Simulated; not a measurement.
# Si2Al3Dy2, r2SCAN +U: a self-consistent calculation at fixed positions

Program: an electronic-structure code (development build), plane waves with its own PAW datasets. The cell matches entry 1535329 of the Crystallography Open Database, at 0.995 times its volume per atom.

## Input

Lengths are in Å, energies in eV and positions fractional. Keys for the starting density, mixing and convergence are left out.

```yaml
crystal:
  lattice:
    - [5.05206249, 2.007839, 0.0]
    - [5.05206249, -2.007839, 0.0]
    - [1.24723479, 0.0, -6.44286194]
  atoms:
    - { symbol: Si, position: [0.0933, 0.0933, 0.3604], spin: 0.0 }
    - { symbol: Si, position: [0.9067, 0.9067, 0.6396], spin: 0.0 }
    - { symbol: Al, position: [0.3055, 0.3055, 0.8658], spin: 0.0 }
    - { symbol: Al, position: [0.6945, 0.6945, 0.1342], spin: 0.0 }
    - { symbol: Dy, position: [0.61961, 0.61961, 0.67754], spin: 5.0 }
    - { symbol: Dy, position: [0.38039, 0.38039, 0.32246], spin: -5.0 }
    - { symbol: Al, position: [0.0, 0.0, 0.0], spin: 0.0 }
kpoints:
  mp_grid: { grid: [5, 5, 3], shift: [0.5, 0.5, 0.5] }
magnetization:
  spin_polarized: true
scf:
  occupations: { method: fermi_dirac }
hamiltonian:
  pseudopotentials: { kind: paw }
  xc: r2scan
  hubbard:
    projectors: all-electron-ortho-atomic
    sites: [{ species: Dy, l: f, u_eff: 2.49 }]
basis:
  ecutwfc: 500
```

## Result

- Free energy: -24139.2772 eV per cell, -3448.4682 eV per atom (its zero depends on the PAW datasets)
- Energy extrapolated to zero smearing: -24139.2447 eV per cell
- Valence electrons: 57
- k-points at the start of the run: 38 (the crystal's symmetry wasn't imposed)
- Spin: collinear
- Total spin moment of the cell: about 0.0 μB

Electrons near each atom are the smooth valence density's integral over a sphere (radii in Å: Si 1.40, Al 1.40, Dy 1.40). The spheres may overlap, only waves up to 11 Å⁻¹ are summed, and the values aren't ionic charges. The spin moments are the program's own, from other spheres that don't overlap.

| Atom | Electrons | Spin moment, μB |
|---|---|---|
| Si 1 | 3.58 | 0.00 |
| Si 2 | 3.58 | 0.00 |
| Al 3 | 2.13 | 0.00 |
| Al 4 | 2.13 | 0.00 |
| Dy 5 | 17.86 | 5.08 |
| Dy 6 | 17.86 | -5.08 |
| Al 7 | 2.08 | 0.00 |

Long-wave Fourier components of the smooth valence density, as its integral over the cell times exp(-iG·r), in electrons:

| h k l | d, Å | Re | Im |
|---|---|---|---|
| 0 0 1 | 6.443 | -14.5 | 0.00 |
| 1 1 0 | 4.960 | 3.28 | 0.00 |
| 1 1 1 | 4.350 | 21.3 | 0.00 |
| 1 0 0 | 3.722 | -17.7 | 0.00 |
| 0 1 0 | 3.722 | -17.7 | 0.00 |
| 1 1 -1 | 3.612 | -23.8 | 0.00 |
| 1 0 1 | 3.328 | -9.16 | 0.00 |
| 0 1 1 | 3.328 | -9.17 | 0.00 |
| 0 0 2 | 3.221 | -16.1 | 0.00 |
| 1 0 -1 | 3.128 | 23.2 | 0.00 |
| 0 1 -1 | 3.128 | 23.2 | 0.00 |
| 1 1 2 | 2.972 | -18.8 | 0.00 |
| 2 1 0 | 2.553 | 13.9 | 0.00 |
| 1 2 0 | 2.553 | 13.9 | 0.00 |

This state isn't known to be the ground state. An open f shell has many self-consistent states, and a run often ends in a higher one.
